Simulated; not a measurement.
# RhSb4, r2SCAN: a self-consistent calculation at fixed positions

Program: an electronic-structure code (development build), plane waves with its own PAW datasets. The cell is a known structure type with other elements put in, at an estimated volume. It was generated, and needn't be a real material.

## Input

Lengths are in Å, energies in eV and positions fractional. Keys for the starting density, mixing and convergence are left out.

```yaml
crystal:
  lattice:
    - [-3.12777238, 3.12777238, 3.12777238]
    - [3.12777238, -3.12777238, 3.12777238]
    - [3.12777238, 3.12777238, -3.12777238]
  atoms:
    - { symbol: Rh, position: [0.0, 0.0, 0.0] }
    - { symbol: Sb, position: [0.5, 0.5, 0.5] }
    - { symbol: Sb, position: [0.5, 0.0, 0.0] }
    - { symbol: Sb, position: [0.0, 0.0, 0.5] }
    - { symbol: Sb, position: [0.0, 0.5, 0.0] }
kpoints:
  mp_grid: { grid: [4, 4, 4], shift: [0.0, 0.0, 0.0] }
magnetization:
  spin_polarized: false
scf:
  occupations: { method: fermi_dirac }
  lower_state_search: "off"
hamiltonian:
  pseudopotentials: { kind: paw }
  xc: r2scan
basis:
  ecutwfc: 500
```

## Result

- Free energy: -32410.9454 eV per cell, -6482.1891 eV per atom (its zero depends on the PAW datasets)
- Energy extrapolated to zero smearing: -32410.8878 eV per cell
- Valence electrons: 77
- k-points at the start of the run: 8
- Spin: not polarised

Electrons near each atom are the smooth valence density's integral over a sphere (radii in Å: Rh 1.40, Sb 1.40). The spheres may overlap, only waves up to 11 Å⁻¹ are summed, and the values aren't ionic charges.

| Atom | Electrons |
|---|---|
| Rh 1 | 16.55 |
| Sb 2 | 13.10 |
| Sb 3 | 13.10 |
| Sb 4 | 13.10 |
| Sb 5 | 13.10 |

Long-wave Fourier components of the smooth valence density, as its integral over the cell times exp(-iG·r), in electrons:

| h k l | d, Å | Re | Im |
|---|---|---|---|
| 0 0 1 | 4.423 | 13.6 | 0.00 |
| 0 1 0 | 4.423 | 13.6 | 0.00 |
| 0 1 -1 | 4.423 | 13.6 | 0.00 |
| 1 0 0 | 4.423 | 13.6 | 0.00 |
| 1 0 -1 | 4.423 | 13.6 | 0.00 |
| 1 -1 0 | 4.423 | 13.6 | 0.00 |
| 1 1 -1 | 3.128 | -25.4 | 0.00 |
| 1 -1 1 | 3.128 | -25.4 | 0.00 |
| 1 -1 -1 | 3.128 | -25.4 | 0.00 |
| 0 1 1 | 2.554 | 9.26 | 0.00 |
| 0 1 -2 | 2.554 | 9.26 | 0.00 |
| 0 2 -1 | 2.554 | 9.26 | 0.00 |
| 1 0 1 | 2.554 | 9.26 | 0.00 |
| 1 0 -2 | 2.554 | 9.26 | 0.00 |

This state isn't known to be the ground state.
